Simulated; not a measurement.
# Mo, a composed functional: a self-consistent calculation at fixed positions

Program: an electronic-structure code (development build), plane waves with its own PAW datasets. The cell is a known structure type with other elements put in, then strained and with its atoms displaced. It was generated, and needn't be a real material.

## Input

Lengths are in Å, energies in eV and positions fractional. Keys for the starting density, mixing and convergence are left out.

```yaml
crystal:
  lattice:
    - [-2.058648, 1.955924, 2.214178]
    - [2.004767, -1.923354, 2.133711]
    - [1.963606, 1.828312, -2.183862]
  atoms:
    - { symbol: Mo, position: [0.027105, 0.969489, 0.989602] }
kpoints:
  mp_grid: { grid: [4, 4, 4], shift: [0, 0, 0] }
magnetization:
  spin_polarized: false
scf:
  occupations: { method: fermi_dirac, width: 0.0488 }
hamiltonian:
  pseudopotentials: { kind: paw }
  xc:
    exchange: pbe
    correlation: pbe
    exx: { coeff: 0.22, omega: 0.305 }
basis:
  ecutwfc: 420
```

## Result

The hybrid ran on the mesh above. Its free energy and density were then corrected to a 6×6×7 mesh, by adding the change that a PBE run showed between the two meshes.

- Free energy: -4953.4703 eV per cell, -4953.4703 eV per atom (its zero depends on the PAW datasets)
- Valence electrons: 14
- k-points at the start of the run: 36
- Spin: not polarised

Electrons near each atom are the smooth valence density's integral over a sphere (radii in Å: Mo 1.40). The spheres may overlap, only waves up to 11 Å⁻¹ are summed, and the values aren't ionic charges.

| Atom | Electrons |
|---|---|
| Mo 1 | 11.84 |

Long-wave Fourier components of the smooth valence density, as its integral over the cell times exp(-iG·r), in electrons:

| h k l | d, Å | Re | Im |
|---|---|---|---|
| 1 0 -1 | 2.965 | 7.22 | -1.73 |
| 0 1 0 | 2.894 | 7.07 | 1.37 |
| 1 0 0 | 2.873 | 7.07 | -1.21 |
| 0 1 -1 | 2.832 | 6.99 | 0.89 |
| 1 -1 0 | 2.805 | 6.54 | -2.48 |
| 0 0 1 | 2.671 | 6.56 | 0.43 |
| 1 1 -1 | 2.173 | 4.96 | -0.22 |
| 1 -1 -1 | 1.982 | 3.86 | -1.76 |
| 1 -1 1 | 1.890 | 3.70 | -1.13 |
| 2 0 -1 | 1.742 | 3.12 | -1.34 |
| 0 2 -1 | 1.695 | 3.04 | 1.00 |
| 1 1 -2 | 1.691 | 3.23 | -0.35 |
| 1 1 0 | 1.681 | 3.20 | 0.07 |
| 2 -1 -1 | 1.674 | 2.56 | -1.74 |

This state isn't known to be the ground state.
